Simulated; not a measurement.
# Sb2Se3, r2SCAN: a self-consistent calculation at fixed positions

Program: an electronic-structure code (development build), plane waves with its own PAW datasets. The cell is a known structure type with other elements put in, then strained and with its atoms displaced. It was generated, and needn't be a real material.

## Input

Lengths are in Å, energies in eV and positions fractional. Keys for the starting density, mixing and convergence are left out.

```yaml
crystal:
  lattice:
    - [2.143311, 3.537677, 0.01054]
    - [-1.871543, 3.380772, -0.027431]
    - [-0.000181, -2.329369, 9.609703]
  atoms:
    - { symbol: Sb, position: [0.351057, 0.299514, 0.196043] }
    - { symbol: Sb, position: [0.646691, 0.62502, 0.801589] }
    - { symbol: Se, position: [0.810195, 0.824618, 0.362979] }
    - { symbol: Se, position: [0.142581, 0.301798, 0.602956] }
    - { symbol: Se, position: [0.010112, 0.991006, 0.021653] }
kpoints:
  mp_grid: { grid: [5, 5, 2], shift: [0.0, 0.0, 0.5] }
magnetization:
  spin_polarized: false
scf:
  occupations: { method: fermi_dirac }
  lower_state_search: "off"
hamiltonian:
  pseudopotentials: { kind: paw }
  xc: r2scan
basis:
  ecutwfc: 500
```

## Result

- Free energy: -29432.5602 eV per cell, -5886.5120 eV per atom (its zero depends on the PAW datasets)
- Energy extrapolated to zero smearing: -29432.5469 eV per cell
- Valence electrons: 78
- k-points at the start of the run: 25
- Spin: not polarised

Electrons near each atom are the smooth valence density's integral over a sphere (radii in Å: Sb 1.40, Se 1.40). The spheres may overlap, only waves up to 11 Å⁻¹ are summed, and the values aren't ionic charges.

| Atom | Electrons |
|---|---|
| Sb 1 | 13.09 |
| Sb 2 | 12.79 |
| Se 3 | 15.01 |
| Se 4 | 14.78 |
| Se 5 | 15.07 |

Long-wave Fourier components of the smooth valence density, as its integral over the cell times exp(-iG·r), in electrons:

| h k l | d, Å | Re | Im |
|---|---|---|---|
| 0 0 1 | 9.603 | 2.07 | -4.40 |
| 0 0 2 | 4.801 | -3.73 | -3.59 |
| 1 0 0 | 3.567 | 11.9 | 0.95 |
| 1 0 -1 | 3.470 | 0.07 | -0.14 |
| 1 1 -1 | 3.429 | -2.39 | -4.74 |
| 1 1 0 | 3.352 | -13.7 | 2.94 |
| 0 1 0 | 3.322 | 3.43 | -2.24 |
| 0 1 -1 | 3.279 | 8.09 | 12.9 |
| 1 0 1 | 3.230 | -1.51 | -1.27 |
| 0 0 3 | 3.201 | 8.72 | -0.28 |
| 1 1 -2 | 3.120 | 16.0 | -3.35 |
| 1 0 -2 | 3.027 | 47.4 | 0.86 |
| 0 1 1 | 3.017 | 7.27 | -9.03 |
| 1 1 1 | 2.953 | 44.4 | -1.29 |

This state isn't known to be the ground state.
